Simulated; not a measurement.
# As2CaZn2, r2SCAN: a self-consistent calculation at fixed positions

Program: an electronic-structure code (development build), plane waves with its own PAW datasets. The cell is strained, with displaced atoms. It was generated, and needn't be a real material.

## Input

Lengths are in Å, energies in eV and positions fractional. Keys for the starting density, mixing and convergence are left out.

```yaml
crystal:
  lattice:
    - [3.959778, -0.01624, -0.004631]
    - [-1.993953, 3.461925, 0.074764]
    - [-0.007799, 0.140902, 7.053514]
  atoms:
    - { symbol: As, position: [0.306648, 0.639223, 0.277095] }
    - { symbol: As, position: [0.674355, 0.281129, 0.74121] }
    - { symbol: Ca, position: [0.002258, 0.031431, 0.99599] }
    - { symbol: Zn, position: [0.333043, 0.628942, 0.64405] }
    - { symbol: Zn, position: [0.679709, 0.362712, 0.356555] }
kpoints:
  mp_grid: { grid: [5, 5, 3], shift: [0.0, 0.5, 0.5] }
magnetization:
  spin_polarized: false
scf:
  occupations: { method: gaussian, width: 0.2477 }
  lower_state_search: "off"
hamiltonian:
  pseudopotentials: { kind: paw }
  xc: r2scan
basis:
  ecutwfc: 500
```

## Result

- Free energy: -18205.4554 eV per cell, -3641.0911 eV per atom (its zero depends on the PAW datasets)
- Energy extrapolated to zero smearing: -18205.4554 eV per cell
- Valence electrons: 64
- k-points at the start of the run: 38
- Spin: not polarised

Electrons near each atom are the smooth valence density's integral over a sphere (radii in Å: As 1.40, Ca 1.40, Zn 1.40). The spheres may overlap, only waves up to 11 Å⁻¹ are summed, and the values aren't ionic charges.

| Atom | Electrons |
|---|---|
| As 1 | 14.49 |
| As 2 | 14.44 |
| Ca 3 | 8.51 |
| Zn 4 | 11.51 |
| Zn 5 | 11.58 |

Long-wave Fourier components of the smooth valence density, as the integral over the cell of the density times exp(-iG·r), in electrons:

| h k l | d, Å | Re | Im |
|---|---|---|---|
| 0 0 1 | 7.049 | -8.15 | 0.43 |
| 0 0 2 | 3.525 | -19.6 | 2.85 |
| 0 1 0 | 3.452 | -15.2 | -3.95 |
| 1 -1 0 | 3.447 | -14.3 | 4.31 |
| 1 0 0 | 3.423 | -11.0 | -0.29 |
| 0 1 1 | 3.151 | 22.3 | 2.69 |
| 1 -1 -1 | 3.124 | 7.98 | 1.75 |
| 1 0 1 | 3.102 | 4.64 | -0.68 |
| 1 -1 1 | 3.070 | 13.1 | -2.40 |
| 1 0 -1 | 3.057 | 18.1 | 2.35 |
| 0 1 -1 | 3.051 | 5.91 | -6.08 |
| 0 1 2 | 2.518 | 22.0 | 0.14 |
| 1 -1 -2 | 2.492 | 6.29 | 0.33 |
| 1 0 2 | 2.478 | 3.80 | 0.10 |

This state isn't known to be the ground state.
